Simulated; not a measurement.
# H4O4Pb4Br4, PBE: a self-consistent calculation at fixed positions

Program: an electronic-structure code (development build), plane waves with its own PAW datasets. The cell matches entry 1521754 of the Crystallography Open Database, at 1.030 times its volume per atom.

## Input

Lengths are in Å, energies in eV and positions fractional. Keys for the starting density, mixing and convergence are left out.

```yaml
crystal:
  lattice:
    - [7.463339, 0.0, 0.0]
    - [0.0, 4.128291, 0.0]
    - [0.0, 0.0, 10.119664]
  atoms:
    - { symbol: H, position: [0.2985, 0.25, 0.3863] }
    - { symbol: H, position: [0.2015, 0.75, 0.8863] }
    - { symbol: H, position: [0.7985, 0.25, 0.1137] }
    - { symbol: H, position: [0.7015, 0.75, 0.6137] }
    - { symbol: O, position: [0.379, 0.25, 0.4617] }
    - { symbol: O, position: [0.121, 0.75, 0.9617] }
    - { symbol: O, position: [0.879, 0.25, 0.0383] }
    - { symbol: O, position: [0.621, 0.75, 0.5383] }
    - { symbol: Pb, position: [0.1941, 0.25, 0.0832] }
    - { symbol: Pb, position: [0.3059, 0.75, 0.5832] }
    - { symbol: Pb, position: [0.6941, 0.25, 0.4168] }
    - { symbol: Pb, position: [0.8059, 0.75, 0.9168] }
    - { symbol: Br, position: [0.0536, 0.75, 0.32] }
    - { symbol: Br, position: [0.4464, 0.25, 0.82] }
    - { symbol: Br, position: [0.5536, 0.75, 0.18] }
    - { symbol: Br, position: [0.9464, 0.25, 0.68] }
kpoints:
  mp_grid: { grid: [3, 4, 2], shift: [0.0, 0.5, 0.0] }
magnetization:
  spin_polarized: false
scf:
  occupations: { method: fermi_dirac }
  lower_state_search: "off"
hamiltonian:
  pseudopotentials: { kind: paw }
  xc: pbe
basis:
  ecutwfc: 420
```

## Result

- Free energy: -61098.6490 eV per cell, -3818.6656 eV per atom (its zero depends on the PAW datasets)
- Energy extrapolated to zero smearing: -61098.6490 eV per cell
- Valence electrons: 112
- k-points at the start of the run: 8
- Spin: not polarised

Electrons near each atom are the smooth valence density's integral over a sphere (radii in Å: H 0.66, O 0.95, Pb 1.40, Br 1.40). The spheres may overlap, only waves up to 11 Å⁻¹ are summed, and the values aren't ionic charges.

| Atom | Electrons |
|---|---|
| H 1 | 1.04 |
| H 2 | 1.04 |
| H 3 | 1.04 |
| H 4 | 1.04 |
| O 5 | 5.81 |
| O 6 | 5.81 |
| O 7 | 5.81 |
| O 8 | 5.81 |
| Pb 9 | 11.80 |
| Pb 10 | 11.80 |
| Pb 11 | 11.80 |
| Pb 12 | 11.80 |
| Br 13 | 6.05 |
| Br 14 | 6.05 |
| Br 15 | 6.05 |
| Br 16 | 6.05 |

Long-wave Fourier components of the smooth valence density, as its integral over the cell times exp(-iG·r), in electrons:

| h k l | d, Å | Re | Im |
|---|---|---|---|
| 1 0 1 | 6.006 | 21.1 | 0.00 |
| 1 0 -1 | 6.006 | 21.1 | 0.00 |
| 0 0 2 | 5.060 | 28.1 | 0.00 |
| 1 0 2 | 4.188 | -17.8 | 0.00 |
| 1 0 -2 | 4.188 | 17.8 | 0.00 |
| 0 1 1 | 3.822 | -9.81 | 0.00 |
| 0 1 -1 | 3.822 | 9.81 | 0.00 |
| 2 0 0 | 3.732 | -16.0 | 0.00 |
| 2 0 1 | 3.501 | -13.8 | 0.00 |
| 2 0 -1 | 3.501 | 13.8 | 0.00 |
| 1 1 1 | 3.402 | -14.5 | 0.00 |
| 1 1 -1 | 3.402 | -14.5 | 0.00 |
| 1 -1 1 | 3.402 | 14.5 | 0.00 |
| 1 -1 -1 | 3.402 | 14.5 | 0.00 |

This state isn't known to be the ground state.
